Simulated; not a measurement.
# Tl2O2, PBE0: a self-consistent calculation at fixed positions

Program: an electronic-structure code (development build), plane waves with its own PAW datasets. The cell is a known structure type with other elements put in, at an estimated volume. It was generated, and needn't be a real material.

## Input

Lengths are in Å, energies in eV and positions fractional. Keys for the starting density, mixing and convergence are left out.

```yaml
crystal:
  lattice:
    - [0.0, 3.302267, 3.302267]
    - [3.302267, 0.0, 3.302267]
    - [3.302267, 3.302267, 0.0]
  atoms:
    - { symbol: Tl, position: [0.5, 0.5, 0.5] }
    - { symbol: Tl, position: [0.75, 0.75, 0.75] }
    - { symbol: O, position: [0.0, 0.0, 0.0] }
    - { symbol: O, position: [0.25, 0.25, 0.25] }
kpoints:
  mp_grid: { grid: [3, 3, 3], shift: [0, 0, 0] }
magnetization:
  spin_polarized: false
scf:
  occupations: { method: gaussian, width: 0.2181 }
hamiltonian:
  pseudopotentials: { kind: paw }
  xc: pbe0
basis:
  ecutwfc: 420
```

## Result

The hybrid ran on the mesh above. Its free energy and density were then corrected to a 5×5×5 mesh, by adding the change that a PBE run showed between the two meshes.

- Free energy: -24014.7874 eV per cell, -6003.6968 eV per atom (its zero depends on the PAW datasets)
- Valence electrons: 38
- k-points at the start of the run: 4
- Spin: not polarised

Electrons near each atom are the smooth valence density's integral over a sphere (radii in Å: Tl 1.40, O 0.95). The spheres may overlap, only waves up to 11 Å⁻¹ are summed, and the values aren't ionic charges.

| Atom | Electrons |
|---|---|
| Tl 1 | 11.18 |
| Tl 2 | 11.18 |
| O 3 | 5.30 |
| O 4 | 5.30 |

Long-wave Fourier components of the smooth valence density, as its integral over the cell times exp(-iG·r), in electrons:

| h k l | d, Å | Re | Im |
|---|---|---|---|
| 0 0 1 | 3.813 | -3.40 | 3.40 |
| 0 1 0 | 3.813 | -3.40 | 3.40 |
| 1 0 0 | 3.813 | -3.40 | 3.40 |
| 1 1 1 | 3.813 | -3.40 | -3.40 |
| 0 1 -1 | 2.335 | 17.1 | 0.00 |
| 1 0 -1 | 2.335 | 17.1 | 0.00 |
| 1 1 2 | 2.335 | 17.1 | 0.00 |
| 1 -1 0 | 2.335 | 17.1 | 0.00 |
| 1 2 1 | 2.335 | 17.1 | 0.00 |
| 2 1 1 | 2.335 | 17.1 | 0.00 |
| 0 1 2 | 1.991 | -0.97 | -0.97 |
| 0 2 1 | 1.991 | -0.97 | -0.97 |
| 1 0 2 | 1.991 | -0.97 | -0.97 |
| 1 1 -1 | 1.991 | -0.97 | 0.97 |

This state isn't known to be the ground state.
